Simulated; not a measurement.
# F6K2Co, a composed functional: a self-consistent calculation at fixed positions

Program: an electronic-structure code (development build), plane waves with its own PAW datasets. The cell is a known structure type with other elements put in, then strained and with its atoms displaced. It was generated, and needn't be a real material.

## Input

Lengths are in Å, energies in eV and positions fractional. Keys for the starting density, mixing and convergence are left out.

```yaml
crystal:
  lattice:
    - [5.498149, 0.01257, 0.061522]
    - [-2.738188, 4.886711, -0.011229]
    - [0.049426, 0.018119, 4.493366]
  atoms:
    - { symbol: F, position: [0.164135, 0.841069, 0.227694] }
    - { symbol: F, position: [0.169345, 0.29987, 0.256669] }
    - { symbol: F, position: [0.668482, 0.833606, 0.249274] }
    - { symbol: F, position: [0.82935, 0.15817, 0.786225] }
    - { symbol: F, position: [0.339526, 0.178642, 0.794446] }
    - { symbol: F, position: [0.850991, 0.677506, 0.782912] }
    - { symbol: K, position: [0.334483, 0.677744, 0.734454] }
    - { symbol: K, position: [0.686582, 0.341578, 0.29638] }
    - { symbol: Co, position: [0.00375, 0.003631, 0.020174] }
kpoints:
  mp_grid: { grid: [4, 4, 4], shift: [0.0, 0.0, 0.5] }
magnetization:
  spin_polarized: true
scf:
  occupations: { method: fermi_dirac, width: 0.0113 }
hamiltonian:
  pseudopotentials: { kind: paw }
  xc:
    exchange: { pbe: { weight: 1.0, kappa: 1.293, mu: 0.2163 } }
    correlation: pbesol
basis:
  ecutwfc: 420
```

## Result

- Free energy: -13090.6476 eV per cell, -1454.5164 eV per atom (its zero depends on the PAW datasets)
- Energy extrapolated to zero smearing: -13090.6476 eV per cell
- Valence electrons: 77
- k-points at the start of the run: 32
- Spin: collinear
- Total spin moment of the cell: about 1.0 μB

Electrons near each atom are the smooth valence density's integral over a sphere (radii in Å: F 0.96, K 1.40, Co 1.39). The spheres may overlap, only waves up to 11 Å⁻¹ are summed, and the values aren't ionic charges. The spin moments are the program's own, from other spheres that don't overlap.

| Atom | Electrons | Spin moment, μB |
|---|---|---|
| F 1 | 6.68 | 0.03 |
| F 2 | 6.68 | 0.03 |
| F 3 | 6.67 | 0.01 |
| F 4 | 6.66 | 0.03 |
| F 5 | 6.66 | 0.01 |
| F 6 | 6.66 | 0.01 |
| K 7 | 7.85 | 0.00 |
| K 8 | 7.85 | 0.00 |
| Co 9 | 17.75 | 0.79 |

Long-wave Fourier components of the smooth valence density, as its integral over the cell times exp(-iG·r), in electrons:

| h k l | d, Å | Re | Im |
|---|---|---|---|
| 0 1 0 | 4.893 | 16.0 | -0.47 |
| 1 0 0 | 4.802 | 15.1 | -0.04 |
| 1 -1 0 | 4.784 | 15.0 | -1.00 |
| 0 0 1 | 4.492 | 16.7 | -1.99 |
| 0 1 1 | 3.322 | 14.6 | -2.35 |
| 1 0 1 | 3.319 | 14.3 | -3.17 |
| 1 -1 1 | 3.300 | 13.9 | -4.38 |
| 0 1 -1 | 3.296 | 15.6 | 2.39 |
| 1 -1 -1 | 3.250 | 14.1 | 1.83 |
| 1 0 -1 | 3.243 | 14.3 | 1.14 |
| 1 1 0 | 2.811 | 10.8 | -0.92 |
| 1 -2 0 | 2.800 | 11.2 | 3.26 |
| 2 -1 0 | 2.749 | 10.2 | -3.28 |
| 0 2 0 | 2.446 | -9.36 | -0.59 |

This state isn't known to be the ground state.
